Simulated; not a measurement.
# Li2Co2F8, a composed functional +U: a self-consistent calculation at fixed positions

Program: an electronic-structure code (development build), plane waves with its own PAW datasets. The cell is a slab in vacuum. It was generated, and needn't be a real material.

## Input

Lengths are in Å, energies in eV and positions fractional. Keys for the starting density, mixing and convergence are left out.

```yaml
crystal:
  lattice:
    - [5.515032, 0.0, 0.0]
    - [-2.383896, 10.766623, 0.0]
    - [0.0, 0.0, 11.45016]
  atoms:
    - { symbol: Li, position: [0.394309, 0.735671, 0.150088] }
    - { symbol: Li, position: [0.434473, 0.424917, 0.054621] }
    - { symbol: Co, position: [0.976056, 0.937003, 0.038665] }
    - { symbol: Co, position: [0.851996, 0.229266, 0.155008] }
    - { symbol: F, position: [0.729821, 0.377257, 0.142599] }
    - { symbol: F, position: [0.04239, 0.603804, 0.125475] }
    - { symbol: F, position: [0.027318, 0.081778, 0.130779] }
    - { symbol: F, position: [0.745372, 0.879447, 0.158086] }
    - { symbol: F, position: [0.217591, 0.340531, 0.136091] }
    - { symbol: F, position: [0.500305, 0.590918, 0.151841] }
    - { symbol: F, position: [0.586197, 0.146318, 0.123232] }
    - { symbol: F, position: [0.219647, 0.874989, 0.116737] }
kpoints:
  mp_grid: { grid: [4, 2, 1], shift: [0.5, 0.0, 0.0] }
magnetization:
  spin_polarized: false
scf:
  occupations: { method: fermi_dirac }
  lower_state_search: "off"
hamiltonian:
  pseudopotentials: { kind: paw }
  xc:
    exchange: { pbe: { weight: 1.0, kappa: 0.562, mu: 0.1929 } }
    correlation: lyp
  hubbard: { projectors: atomic, sites: [{ species: Co, l: d, u_eff: 6.79 }] }
basis:
  ecutwfc: 420
```

## Result

- Free energy: -17065.5221 eV per cell, -1422.1268 eV per atom (its zero depends on the PAW datasets)
- Energy extrapolated to zero smearing: -17065.3533 eV per cell
- Valence electrons: 96
- k-points at the start of the run: 4
- Spin: not polarised

Electrons near each atom are the smooth valence density's integral over a sphere (radii in Å: Li 1.40, Co 1.39, F 0.96). The spheres may overlap, only waves up to 11 Å⁻¹ are summed, and the values aren't ionic charges.

| Atom | Electrons |
|---|---|
| Li 1 | 3.14 |
| Li 2 | 3.72 |
| Co 3 | 16.55 |
| Co 4 | 17.34 |
| F 5 | 6.60 |
| F 6 | 6.43 |
| F 7 | 6.64 |
| F 8 | 6.59 |
| F 9 | 6.63 |
| F 10 | 6.54 |
| F 11 | 6.76 |
| F 12 | 6.62 |

Eigenvalues of the Hubbard occupation matrices (for one spin):

- Co 3 3d: 0.20 0.58 1.00 1.00 1.00
- Co 4 3d: 0.31 0.44 0.99 1.00 1.00

Long-wave Fourier components of the smooth valence density, as its integral over the cell times exp(-iG·r), in electrons:

| h k l | d, Å | Re | Im |
|---|---|---|---|
| 0 0 1 | 11.450 | 65.7 | -62.8 |
| 0 1 0 | 10.767 | 14.4 | -10.3 |
| 0 1 1 | 7.844 | 2.68 | -7.85 |
| 0 1 -1 | 7.844 | 24.5 | -0.55 |
| 0 0 2 | 5.725 | 1.78 | -77.1 |
| 1 0 0 | 5.385 | 21.9 | 12.5 |
| 0 2 0 | 5.383 | -0.77 | 9.52 |
| 1 -1 0 | 5.296 | 5.77 | 8.05 |
| 0 1 2 | 5.055 | -0.21 | 1.42 |
| 0 1 -2 | 5.055 | 23.1 | 14.9 |
| 1 0 1 | 4.873 | 28.6 | -3.44 |
| 1 0 -1 | 4.873 | 7.70 | 15.6 |
| 0 2 1 | 4.872 | 5.63 | 16.7 |
| 0 2 -1 | 4.872 | 2.86 | 2.27 |

This state isn't known to be the ground state.
